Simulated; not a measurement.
# Ba2MnTeO6, a composed functional: a self-consistent calculation at fixed positions

Program: an electronic-structure code (development build), plane waves with its own PAW datasets. The cell is strained, with displaced atoms. It was generated, and needn't be a real material.

## Input

Lengths are in Å, energies in eV and positions fractional. Keys for the starting density, mixing and convergence are left out.

```yaml
crystal:
  lattice:
    - [0.125592, 4.083029, 4.19988]
    - [4.288499, 0.076352, 4.249119]
    - [4.255861, 4.099631, 0.108989]
  atoms:
    - { symbol: Ba, position: [0.240263, 0.276678, 0.23878] }
    - { symbol: Ba, position: [0.746544, 0.739155, 0.770384] }
    - { symbol: Mn, position: [0.010778, 0.998485, 0.990667] }
    - { symbol: Te, position: [0.485684, 0.48314, 0.514856] }
    - { symbol: O, position: [0.730763, 0.268414, 0.26176] }
    - { symbol: O, position: [0.282994, 0.716849, 0.270784] }
    - { symbol: O, position: [0.265548, 0.730322, 0.737816] }
    - { symbol: O, position: [0.733484, 0.246402, 0.753751] }
    - { symbol: O, position: [0.272852, 0.269029, 0.740863] }
    - { symbol: O, position: [0.747057, 0.730963, 0.271452] }
kpoints:
  mp_grid: { grid: [4, 4, 4], shift: [0.5, 0.0, 0.5] }
magnetization:
  spin_polarized: false
scf:
  occupations: { method: fermi_dirac }
  lower_state_search: "off"
hamiltonian:
  pseudopotentials: { kind: paw }
  xc:
    exchange: { pbe: { weight: 1.0, kappa: 0.856, mu: 0.2274 } }
    correlation: lyp
basis:
  ecutwfc: 420
```

## Result

- Free energy: -26208.8462 eV per cell, -2620.8846 eV per atom (its zero depends on the PAW datasets)
- Energy extrapolated to zero smearing: -26208.6726 eV per cell
- Valence electrons: 87
- k-points at the start of the run: 32
- Spin: not polarised

Electrons near each atom are the smooth valence density's integral over a sphere (radii in Å: Ba 1.40, Mn 1.40, Te 1.40, O 0.95). The spheres may overlap, only waves up to 11 Å⁻¹ are summed, and the values aren't ionic charges.

| Atom | Electrons |
|---|---|
| Ba 1 | 7.40 |
| Ba 2 | 7.39 |
| Mn 3 | 14.17 |
| Te 4 | 15.47 |
| O 5 | 5.71 |
| O 6 | 5.82 |
| O 7 | 5.71 |
| O 8 | 5.72 |
| O 9 | 5.86 |
| O 10 | 5.64 |

Long-wave Fourier components of the smooth valence density, as the integral over the cell of the density times exp(-iG·r), in electrons:

| h k l | d, Å | Re | Im |
|---|---|---|---|
| 1 1 1 | 4.902 | -2.96 | -1.05 |
| 0 1 0 | 4.782 | -4.62 | -1.17 |
| 0 0 1 | 4.736 | -0.79 | 1.85 |
| 1 0 0 | 4.711 | -3.08 | -1.71 |
| 0 1 1 | 4.206 | 23.2 | 1.78 |
| 1 1 0 | 4.168 | 23.0 | 3.09 |
| 1 0 1 | 4.052 | 23.3 | 0.11 |
| 1 2 1 | 3.018 | 17.5 | 3.06 |
| 1 1 2 | 2.951 | 17.0 | -0.35 |
| 2 1 1 | 2.926 | 17.2 | 3.32 |
| 1 0 -1 | 2.906 | 16.6 | 1.13 |
| 1 -1 0 | 2.887 | 17.0 | 0.46 |
| 0 1 -1 | 2.885 | 16.6 | -0.88 |
| 1 2 2 | 2.571 | 1.93 | -0.14 |

This state isn't known to be the ground state. Spin polarisation was switched off, and a magnetic state may lie much lower.
